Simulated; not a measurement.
# Y3Ga3Mg3, a composed functional: a self-consistent calculation at fixed positions

Program: an electronic-structure code (development build), plane waves with its own PAW datasets. The cell is strained, with displaced atoms. It was generated, and needn't be a real material.

## Input

Lengths are in Å, energies in eV and positions fractional. Keys for the starting density, mixing and convergence are left out.

```yaml
crystal:
  lattice:
    - [3.624676, 6.281459, 0.008025]
    - [-3.628497, 6.283666, -0.004843]
    - [0.007825, 0.001117, 4.395851]
  atoms:
    - { symbol: "Y", position: [0.580576, 0.420106, 0.517992] }
    - { symbol: "Y", position: [0.438434, 0.966065, 0.482115] }
    - { symbol: "Y", position: [0.008078, 0.584333, 0.51258] }
    - { symbol: Ga, position: [0.341919, 0.335575, 0.977477] }
    - { symbol: Ga, position: [0.660324, 0.66573, 0.971937] }
    - { symbol: Ga, position: [0.007021, 0.001545, 0.501378] }
    - { symbol: Mg, position: [0.264758, 0.750945, 0.982957] }
    - { symbol: Mg, position: [0.779166, 0.000887, 0.040897] }
    - { symbol: Mg, position: [0.001677, 0.230051, 0.989363] }
kpoints:
  mp_grid: { grid: [3, 3, 4], shift: [0.0, 0.0, 0.0] }
magnetization:
  spin_polarized: false
scf:
  occupations: { method: fermi_dirac, width: 0.0399 }
  lower_state_search: "off"
hamiltonian:
  pseudopotentials: { kind: paw }
  xc: { exchange: b88, correlation: pbe }
basis:
  ecutwfc: 420
```

## Result

- Free energy: -28747.4338 eV per cell, -3194.1593 eV per atom (its zero depends on the PAW datasets)
- Energy extrapolated to zero smearing: -28747.4273 eV per cell
- Valence electrons: 102
- k-points at the start of the run: 19
- Spin: not polarised

Electrons near each atom are the smooth valence density's integral over a sphere (radii in Å: Y 1.40, Ga 1.40, Mg 1.40). The spheres may overlap, only waves up to 11 Å⁻¹ are summed, and the values aren't ionic charges.

| Atom | Electrons |
|---|---|
| Y 1 | 8.88 |
| Y 2 | 8.86 |
| Y 3 | 8.83 |
| Ga 4 | 12.09 |
| Ga 5 | 12.19 |
| Ga 6 | 12.18 |
| Mg 7 | 9.08 |
| Mg 8 | 9.03 |
| Mg 9 | 9.00 |

Long-wave Fourier components of the smooth valence density, as its integral over the cell times exp(-iG·r), in electrons:

| h k l | d, Å | Re | Im |
|---|---|---|---|
| 0 1 0 | 6.283 | 3.10 | 2.07 |
| 1 1 0 | 6.283 | 6.91 | -1.70 |
| 1 0 0 | 6.280 | 1.60 | -0.12 |
| 0 0 1 | 4.396 | 12.8 | 3.50 |
| 1 2 0 | 3.628 | 17.9 | -0.95 |
| 1 -1 0 | 3.627 | 16.5 | 6.06 |
| 2 1 0 | 3.626 | 15.1 | -1.57 |
| 1 0 1 | 3.607 | -5.50 | -1.29 |
| 0 1 -1 | 3.607 | -6.48 | 3.79 |
| 1 1 1 | 3.603 | -2.76 | -0.21 |
| 1 1 -1 | 3.601 | -7.03 | -0.31 |
| 0 1 1 | 3.597 | -7.27 | -6.60 |
| 1 0 -1 | 3.596 | -9.26 | 0.77 |
| 0 2 0 | 3.142 | 3.85 | 0.21 |

This state isn't known to be the ground state.
